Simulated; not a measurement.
# F6AsK, PBE: a self-consistent calculation at fixed positions

Program: an electronic-structure code (development build), plane waves with its own PAW datasets. The cell is strained, with displaced atoms. It was generated, and needn't be a real material.

## Input

Lengths are in Å, energies in eV and positions fractional. Keys for the starting density, mixing and convergence are left out.

```yaml
crystal:
  lattice:
    - [3.644174, 2.101228, 2.426993]
    - [-3.586109, 2.094888, 2.344066]
    - [0.023542, -4.194282, 2.383916]
  atoms:
    - { symbol: F, position: [0.257287, 0.272465, 0.914137] }
    - { symbol: F, position: [0.929654, 0.260962, 0.261852] }
    - { symbol: F, position: [0.263225, 0.930139, 0.271382] }
    - { symbol: F, position: [0.074028, 0.733354, 0.738282] }
    - { symbol: F, position: [0.732345, 0.73293, 0.077323] }
    - { symbol: F, position: [0.737785, 0.077344, 0.741858] }
    - { symbol: As, position: [0.009508, 0.995318, 0.996628] }
    - { symbol: K, position: [0.511834, 0.498684, 0.50764] }
kpoints:
  mp_grid: { grid: [4, 4, 4], shift: [0.0, 0.0, 0.5] }
magnetization:
  spin_polarized: false
scf:
  occupations: { method: fermi_dirac, width: 0.0368 }
  lower_state_search: "off"
hamiltonian:
  pseudopotentials: { kind: paw }
  xc: pbe
basis:
  ecutwfc: 420
```

## Result

- Free energy: -11246.4768 eV per cell, -1405.8096 eV per atom (its zero depends on the PAW datasets)
- Energy extrapolated to zero smearing: -11246.4768 eV per cell
- Valence electrons: 66
- k-points at the start of the run: 32
- Spin: not polarised

Electrons near each atom are the smooth valence density's integral over a sphere (radii in Å: F 0.96, As 1.40, K 1.40). The spheres may overlap, only waves up to 11 Å⁻¹ are summed, and the values aren't ionic charges.

| Atom | Electrons |
|---|---|
| F 1 | 6.73 |
| F 2 | 6.74 |
| F 3 | 6.73 |
| F 4 | 6.76 |
| F 5 | 6.71 |
| F 6 | 6.73 |
| As 7 | 16.52 |
| K 8 | 7.84 |

Long-wave Fourier components of the smooth valence density, as its integral over the cell times exp(-iG·r), in electrons:

| h k l | d, Å | Re | Im |
|---|---|---|---|
| 1 0 0 | 4.764 | 14.7 | -0.31 |
| 0 0 1 | 4.723 | 14.2 | 0.90 |
| 0 1 0 | 4.667 | 13.9 | 0.00 |
| 1 0 -1 | 3.631 | 15.8 | -0.50 |
| 0 1 -1 | 3.626 | 15.1 | 0.82 |
| 1 -1 0 | 3.614 | 16.1 | -0.76 |
| 1 0 1 | 3.133 | 12.9 | -0.31 |
| 1 1 0 | 3.110 | 12.3 | -0.91 |
| 0 1 1 | 3.081 | 12.2 | -0.10 |
| 1 -1 1 | 2.890 | 14.5 | 0.58 |
| 1 1 -1 | 2.881 | 15.6 | -0.11 |
| 1 -1 -1 | 2.852 | 14.8 | 0.17 |
| 1 1 1 | 2.385 | -22.5 | 0.55 |
| 2 0 0 | 2.382 | -0.65 | -2.25 |

This state isn't known to be the ground state.
